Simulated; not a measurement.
# O4Dy, PBE: a self-consistent calculation at fixed positions

Program: an electronic-structure code (development build), plane waves with its own PAW datasets. The system is an isolated atom, molecule or cluster in a periodic box.

## Input

Lengths are in Å, energies in eV and positions fractional. Keys for the starting density, mixing and convergence are left out.

```yaml
crystal:
  lattice:
    - [14.534286, 0.0, 0.0]
    - [0.0, 14.534286, 0.0]
    - [0.0, 0.0, 14.534286]
  atoms:
    - { symbol: O, position: [0.5, 0.5, 0.5] }
    - { symbol: Dy, position: [0.626085325, 0.5, 0.591903166] }
    - { symbol: O, position: [0.626085325, 0.626085325, 0.5] }
    - { symbol: O, position: [0.5, 0.5, 0.683806332] }
    - { symbol: O, position: [0.626085325, 0.373914675, 0.5] }
kpoints:
  mp_grid: { grid: [1, 1, 1], shift: [0.0, 0.0, 0.0] }
magnetization:
  spin_polarized: false
scf:
  occupations: { method: fermi_dirac }
  lower_state_search: "off"
hamiltonian:
  pseudopotentials: { kind: paw }
  xc: pbe
basis:
  ecutwfc: 420
```

## Result

- Free energy: -12858.7938 eV per cell, -2571.7588 eV per atom (its zero depends on the PAW datasets)
- Energy extrapolated to zero smearing: -12858.3398 eV per cell
- Valence electrons: 44
- k-points at the start of the run: 1
- Spin: not polarised

Electrons near each atom are the smooth valence density's integral over a sphere (radii in Å: O 0.95, Dy 1.40). The spheres may overlap, only waves up to 11 Å⁻¹ are summed, and the values aren't ionic charges.

| Atom | Electrons |
|---|---|
| O 1 | 5.17 |
| Dy 2 | 17.87 |
| O 3 | 5.24 |
| O 4 | 5.25 |
| O 5 | 5.24 |

Long-wave Fourier components of the smooth valence density, as its integral over the cell times exp(-iG·r), in electrons:

| h k l | d, Å | Re | Im |
|---|---|---|---|
| 0 0 1 | 14.534 | -36.5 | 15.7 |
| 0 1 0 | 14.534 | -39.5 | 0.00 |
| 1 0 0 | 14.534 | -34.1 | 21.9 |
| 0 1 1 | 10.277 | 32.2 | -15.4 |
| 0 1 -1 | 10.277 | 32.2 | 15.4 |
| 1 0 1 | 10.277 | 20.8 | -32.1 |
| 1 0 -1 | 10.277 | 34.7 | -6.94 |
| 1 1 0 | 10.277 | 30.9 | -19.0 |
| 1 -1 0 | 10.277 | 30.9 | -19.0 |
| 1 1 1 | 8.391 | -17.9 | 28.9 |
| 1 1 -1 | 8.391 | -31.6 | 4.27 |
| 1 -1 1 | 8.391 | -17.9 | 28.9 |
| 1 -1 -1 | 8.391 | -31.6 | 4.27 |
| 0 0 2 | 7.267 | 20.7 | -20.3 |

This state isn't known to be the ground state.
